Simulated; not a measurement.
# VK3O8C, RPBE: a self-consistent calculation at fixed positions

Program: an electronic-structure code (development build), plane waves with its own PAW datasets. The cell is strained, with displaced atoms. It was generated, and needn't be a real material.

## Input

Lengths are in Å, energies in eV and positions fractional. Keys for the starting density, mixing and convergence are left out.

```yaml
crystal:
  lattice:
    - [4.56358407, 4.64522098, -0.04063949]
    - [4.56819127, -4.64968101, 0.07663479]
    - [3.06722224, 0.05782041, -4.69694722]
  atoms:
    - { symbol: V, position: [0.41969909, 0.43050313, 0.76435331] }
    - { symbol: K, position: [0.9975763, 0.99653768, 0.73809888] }
    - { symbol: K, position: [0.76374733, 0.33008484, 0.16724103] }
    - { symbol: K, position: [0.34543296, 0.77354238, 0.14598904] }
    - { symbol: O, position: [0.31263101, 0.30817941, 0.12814175] }
    - { symbol: O, position: [0.64911622, 0.66067581, 0.74354906] }
    - { symbol: O, position: [0.64964361, 0.66070809, 0.34965586] }
    - { symbol: O, position: [0.9319621, 0.92644769, 0.2955146] }
    - { symbol: O, position: [0.44182804, 0.16288546, 0.70777626] }
    - { symbol: O, position: [0.18412626, 0.44328558, 0.67648406] }
    - { symbol: O, position: [0.65110213, 0.2329039, 0.73715337] }
    - { symbol: O, position: [0.24017291, 0.64351004, 0.71887471] }
    - { symbol: C, position: [0.75418043, 0.77149561, 0.43354156] }
kpoints:
  mp_grid: { grid: [3, 3, 4], shift: [0.0, 0.5, 0.5] }
magnetization:
  spin_polarized: true
scf:
  occupations: { method: fermi_dirac }
hamiltonian:
  pseudopotentials: { kind: paw }
  xc: rpbe
basis:
  ecutwfc: 420
```

## Result

- Free energy: -12350.1497 eV per cell, -950.0115 eV per atom (its zero depends on the PAW datasets)
- Energy extrapolated to zero smearing: -12350.1497 eV per cell
- Valence electrons: 92
- k-points at the start of the run: 18
- Spin: collinear, with every site's spin moment under 0.01 μB

Electrons near each atom are the smooth valence density's integral over a sphere (radii in Å: V 1.40, K 1.40, O 0.95, C 1.06). The spheres may overlap, only waves up to 11 Å⁻¹ are summed, and the values aren't ionic charges.

| Atom | Electrons |
|---|---|
| V 1 | 14.32 |
| K 2 | 7.83 |
| K 3 | 7.85 |
| K 4 | 7.87 |
| O 5 | 5.62 |
| O 6 | 5.77 |
| O 7 | 5.96 |
| O 8 | 5.92 |
| O 9 | 5.65 |
| O 10 | 5.74 |
| O 11 | 5.62 |
| O 12 | 5.72 |
| C 13 | 5.43 |

Long-wave Fourier components of the smooth valence density, as its integral over the cell times exp(-iG·r), in electrons:

| h k l | d, Å | Re | Im |
|---|---|---|---|
| 0 1 0 | 5.956 | -12.9 | -1.69 |
| 1 0 0 | 5.871 | -15.4 | -2.73 |
| 1 0 1 | 4.831 | 8.48 | -16.0 |
| 0 1 1 | 4.749 | 8.98 | -16.3 |
| 0 0 1 | 4.708 | -1.01 | 17.0 |
| 1 -1 0 | 4.646 | 19.0 | 2.09 |
| 1 1 1 | 4.346 | -13.2 | 1.40 |
| 1 1 0 | 3.833 | 14.5 | 12.0 |
| 1 -1 1 | 3.349 | -7.60 | 4.38 |
| 1 -1 -1 | 3.266 | -5.73 | -6.74 |
| 2 0 1 | 3.185 | 6.31 | 19.7 |
| 0 2 1 | 3.163 | 6.86 | 20.6 |
| 0 1 -1 | 3.127 | -9.71 | 1.93 |
| 1 0 -1 | 3.080 | -12.7 | 2.90 |

This state isn't known to be the ground state.
